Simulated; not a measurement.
# EuMnO3, a composed functional: a self-consistent calculation at fixed positions

Program: an electronic-structure code (development build), plane waves with its own PAW datasets. The cell is a known structure type with other elements put in, then strained and with its atoms displaced. It was generated, and needn't be a real material.

## Input

Lengths are in Å, energies in eV and positions fractional. Keys for the starting density, mixing and convergence are left out.

```yaml
crystal:
  lattice:
    - [3.826545, -0.001356, 0.025109]
    - [-0.001356, 4.033621, 0.027055]
    - [0.025109, 0.027055, 3.97012]
  atoms:
    - { symbol: Eu, position: [0.00205, 0.017393, 0.020127] }
    - { symbol: Mn, position: [0.489611, 0.5093, 0.523309] }
    - { symbol: O, position: [0.967768, 0.49831, 0.499567] }
    - { symbol: O, position: [0.459053, 0.006133, 0.502132] }
    - { symbol: O, position: [0.489655, 0.500701, 0.968339] }
kpoints:
  mp_grid: { grid: [5, 5, 5], shift: [0.5, 0.0, 0.0] }
magnetization:
  spin_polarized: false
scf:
  occupations: { method: fermi_dirac }
  lower_state_search: standard
hamiltonian:
  pseudopotentials: { kind: paw }
  xc: { exchange: r2scan, correlation: pbe }
basis:
  ecutwfc: 500
```

## Result

- Free energy: -14384.9651 eV per cell, -2876.9930 eV per atom (its zero depends on the PAW datasets)
- Energy extrapolated to zero smearing: -14384.8323 eV per cell
- Valence electrons: 50
- k-points at the start of the run: 63
- Spin: not polarised

Electrons near each atom are the smooth valence density's integral over a sphere (radii in Å: Eu 1.40, Mn 1.40, O 0.95). The spheres may overlap, only waves up to 11 Å⁻¹ are summed, and the values aren't ionic charges.

| Atom | Electrons |
|---|---|
| Eu 1 | 14.46 |
| Mn 2 | 15.61 |
| O 3 | 5.73 |
| O 4 | 5.69 |
| O 5 | 5.74 |

Long-wave Fourier components of the smooth valence density, as the integral over the cell of the density times exp(-iG·r), in electrons:

| h k l | d, Å | Re | Im |
|---|---|---|---|
| 0 1 0 | 4.033 | -5.25 | -0.84 |
| 0 0 1 | 3.970 | -5.35 | 1.32 |
| 1 0 0 | 3.826 | -5.18 | -1.53 |
| 0 1 1 | 2.849 | 14.3 | -4.75 |
| 0 1 -1 | 2.810 | 14.5 | 2.06 |
| 1 -1 0 | 2.777 | 14.5 | 0.27 |
| 1 1 0 | 2.775 | 14.5 | -2.63 |
| 1 0 1 | 2.773 | 14.4 | -3.02 |
| 1 0 -1 | 2.737 | 13.9 | 3.91 |
| 1 1 1 | 2.294 | 9.10 | 1.90 |
| 1 -1 1 | 2.276 | 9.05 | 2.65 |
| 1 -1 -1 | 2.276 | 9.26 | 0.60 |
| 1 1 -1 | 2.255 | 9.15 | -0.19 |
| 0 2 0 | 2.017 | 22.4 | -2.36 |

This state isn't known to be the ground state. Spin polarisation was switched off, and a magnetic state may lie much lower.
